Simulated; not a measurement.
# Ga2S4, r2SCAN: a self-consistent calculation at fixed positions

Program: an electronic-structure code (development build), plane waves with its own PAW datasets. The cell is a known structure type with other elements put in, at an estimated volume. It was generated, and needn't be a real material.

## Input

Lengths are in Å, energies in eV and positions fractional. Keys for the starting density, mixing and convergence are left out.

```yaml
crystal:
  lattice:
    - [0.0, 4.256613, 0.0]
    - [4.178868, -2.128306, 0.0]
    - [-0.338255, 2.128306, -7.111959]
  atoms:
    - { symbol: Ga, position: [0.1446, 0.75, 0.75] }
    - { symbol: Ga, position: [0.8554, 0.25, 0.25] }
    - { symbol: S, position: [0.5148, 0.3, 0.9794] }
    - { symbol: S, position: [0.1942, 0.2, 0.5206] }
    - { symbol: S, position: [0.4852, 0.7, 0.0206] }
    - { symbol: S, position: [0.8058, 0.8, 0.4794] }
kpoints:
  mp_grid: { grid: [5, 4, 3], shift: [0.5, 0.5, 0.0] }
magnetization:
  spin_polarized: false
scf:
  occupations: { method: fermi_dirac }
  lower_state_search: "off"
hamiltonian:
  pseudopotentials: { kind: paw }
  xc: r2scan
basis:
  ecutwfc: 500
```

## Result

- Free energy: -11202.9805 eV per cell, -1867.1634 eV per atom (its zero depends on the PAW datasets)
- Energy extrapolated to zero smearing: -11202.9337 eV per cell
- Valence electrons: 50
- k-points at the start of the run: 30
- Spin: not polarised

Electrons near each atom are the smooth valence density's integral over a sphere (radii in Å: Ga 1.40, S 1.32). The spheres may overlap, only waves up to 11 Å⁻¹ are summed, and the values aren't ionic charges.

| Atom | Electrons |
|---|---|
| Ga 1 | 11.59 |
| Ga 2 | 11.59 |
| S 3 | 5.56 |
| S 4 | 5.56 |
| S 5 | 5.56 |
| S 6 | 5.56 |

Long-wave Fourier components of the smooth valence density, as its integral over the cell times exp(-iG·r), in electrons:

| h k l | d, Å | Re | Im |
|---|---|---|---|
| 1 -1 1 | 3.684 | 7.78 | 0.00 |
| 1 0 0 | 3.684 | 7.78 | 0.00 |
| 0 1 -1 | 3.677 | 13.9 | 0.00 |
| 1 0 1 | 3.645 | 7.39 | 0.00 |
| 1 -1 0 | 3.645 | -7.39 | 0.00 |
| 0 0 2 | 3.556 | -6.96 | 0.00 |
| 0 1 1 | 3.527 | -21.8 | 0.00 |
| 1 0 -1 | 2.993 | -21.4 | 0.00 |
| 1 -1 2 | 2.993 | 21.4 | 0.00 |
| 1 0 2 | 2.931 | -15.3 | 0.00 |
| 1 -1 -1 | 2.931 | -15.3 | 0.00 |
| 1 -2 1 | 2.313 | -10.9 | 0.00 |
| 1 1 0 | 2.313 | 10.9 | 0.00 |
| 1 0 -2 | 2.300 | -10.3 | 0.00 |

This state isn't known to be the ground state.
